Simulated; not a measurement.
# O3Si2K2, r2SCAN: a self-consistent calculation at fixed positions

Program: an electronic-structure code (development build), plane waves with its own PAW datasets. The cell is a known structure type with other elements put in, at an estimated volume, with no exact symmetry. It was generated, and needn't be a real material.

## Input

Lengths are in Å, energies in eV and positions fractional. Keys for the starting density, mixing and convergence are left out.

```yaml
crystal:
  lattice:
    - [2.88523115, 1.72664816, 4.7154921]
    - [-2.95642549, 1.72809717, 4.75969723]
    - [-0.03434271, -3.33809544, 4.69528085]
  atoms:
    - { symbol: O, position: [0.999742, 0.994442, 0.509778] }
    - { symbol: O, position: [0.497718, 0.992933, 0.004119] }
    - { symbol: O, position: [0.98847, 0.499802, 0.999189] }
    - { symbol: Si, position: [0.236645, 0.246404, 0.237573] }
    - { symbol: Si, position: [0.750753, 0.764603, 0.750321] }
    - { symbol: K, position: [0.017064, 0.001201, 0.996505] }
    - { symbol: K, position: [0.488082, 0.495427, 0.513502] }
kpoints:
  mp_grid: { grid: [4, 4, 4], shift: [0.5, 0.0, 0.5] }
magnetization:
  spin_polarized: false
scf:
  occupations: { method: fermi_dirac }
  lower_state_search: "off"
hamiltonian:
  pseudopotentials: { kind: paw }
  xc: r2scan
basis:
  ecutwfc: 500
```

## Result

- Free energy: -6071.2681 eV per cell, -867.3240 eV per atom (its zero depends on the PAW datasets)
- Energy extrapolated to zero smearing: -6071.2681 eV per cell
- Valence electrons: 44
- k-points at the start of the run: 32
- Spin: not polarised

Electrons near each atom are the smooth valence density's integral over a sphere (radii in Å: O 0.95, Si 1.40, K 1.40). The spheres may overlap, only waves up to 11 Å⁻¹ are summed, and the values aren't ionic charges.

| Atom | Electrons |
|---|---|
| O 1 | 5.63 |
| O 2 | 5.63 |
| O 3 | 5.64 |
| Si 4 | 3.16 |
| Si 5 | 3.24 |
| K 6 | 7.85 |
| K 7 | 7.84 |

Long-wave Fourier components of the smooth valence density, as its integral over the cell times exp(-iG·r), in electrons:

| h k l | d, Å | Re | Im |
|---|---|---|---|
| 0 1 0 | 4.798 | 5.72 | 0.19 |
| 1 0 0 | 4.758 | 5.60 | -0.90 |
| 0 0 1 | 4.745 | 5.63 | 0.95 |
| 1 1 1 | 4.723 | -16.9 | -1.25 |
| 1 1 0 | 4.153 | 3.74 | -0.60 |
| 0 1 1 | 4.126 | 3.79 | -0.07 |
| 1 0 1 | 4.077 | 3.80 | -0.10 |
| 1 2 1 | 2.931 | 6.94 | -0.27 |
| 0 1 -1 | 2.924 | 7.16 | 0.15 |
| 1 0 -1 | 2.923 | 7.09 | -0.03 |
| 1 -1 0 | 2.921 | 7.16 | -0.45 |
| 2 1 1 | 2.895 | 6.76 | -0.73 |
| 1 1 2 | 2.880 | 6.75 | -1.32 |
| 1 2 0 | 2.511 | 4.16 | -0.89 |

This state isn't known to be the ground state.
